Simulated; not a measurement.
# Sr2Ga4Pt3, PBE: a self-consistent calculation at fixed positions

Program: an electronic-structure code (development build), plane waves with its own PAW datasets. The cell is a crystal's, with a point defect. It was generated, and needn't be a real material.

## Input

Lengths are in Å, energies in eV and positions fractional. Keys for the starting density, mixing and convergence are left out.

```yaml
crystal:
  lattice:
    - [-2.270629, 2.166614, 5.44684]
    - [4.454563, -0.024331, -0.024829]
    - [-0.048661, 8.581961, 0.014266]
  atoms:
    - { symbol: Sr, position: [0.018738, 0.97192, 0.982649] }
    - { symbol: Sr, position: [0.018947, 0.067091, 0.457192] }
    - { symbol: Ga, position: [0.743649, 0.348986, 0.276819] }
    - { symbol: Ga, position: [0.822237, 0.424539, 0.764756] }
    - { symbol: Ga, position: [0.234931, 0.634264, 0.187364] }
    - { symbol: Ga, position: [0.269512, 0.526734, 0.693777] }
    - { symbol: Pt, position: [0.523039, 0.319001, 0.630937] }
    - { symbol: Pt, position: [0.497396, 0.344205, 0.101208] }
    - { symbol: Pt, position: [0.455193, 0.73461, 0.375058] }
kpoints:
  mp_grid: { grid: [4, 5, 3], shift: [0.5, 0.5, 0.0] }
magnetization:
  spin_polarized: false
scf:
  occupations: { method: fermi_dirac }
  lower_state_search: "off"
hamiltonian:
  pseudopotentials: { kind: paw }
  xc: pbe
basis:
  ecutwfc: 420
```

## Result

- Free energy: -59792.4258 eV per cell, -6643.6029 eV per atom (its zero depends on the PAW datasets)
- Energy extrapolated to zero smearing: -59792.3438 eV per cell
- Valence electrons: 126
- k-points at the start of the run: 30
- Spin: not polarised

Electrons near each atom are the smooth valence density's integral over a sphere (radii in Å: Sr 1.40, Ga 1.40, Pt 1.40). The spheres may overlap, only waves up to 11 Å⁻¹ are summed, and the values aren't ionic charges.

| Atom | Electrons |
|---|---|
| Sr 1 | 8.05 |
| Sr 2 | 8.08 |
| Ga 3 | 12.07 |
| Ga 4 | 12.03 |
| Ga 5 | 12.28 |
| Ga 6 | 12.78 |
| Pt 7 | 17.21 |
| Pt 8 | 16.95 |
| Pt 9 | 16.97 |

Long-wave Fourier components of the smooth valence density, as its integral over the cell times exp(-iG·r), in electrons:

| h k l | d, Å | Re | Im |
|---|---|---|---|
| 0 0 1 | 7.973 | -9.93 | -10.5 |
| 1 0 1 | 5.543 | 6.27 | 10.3 |
| 1 0 0 | 5.431 | -26.2 | -5.15 |
| 1 -1 0 | 4.138 | -4.38 | -6.93 |
| 0 1 0 | 4.105 | -35.6 | -15.3 |
| 1 0 2 | 3.995 | -8.71 | 13.1 |
| 0 0 2 | 3.986 | -21.0 | -17.1 |
| 1 -1 1 | 3.915 | 11.7 | -7.38 |
| 1 0 -1 | 3.871 | 11.8 | -9.10 |
| 0 1 1 | 3.867 | 13.1 | -9.28 |
| 1 -1 -1 | 3.470 | -5.10 | -18.3 |
| 0 1 -1 | 3.465 | -11.5 | 2.69 |
| 1 -1 2 | 3.107 | 11.5 | -8.43 |
| 0 1 2 | 3.073 | 11.1 | 22.1 |

This state isn't known to be the ground state.
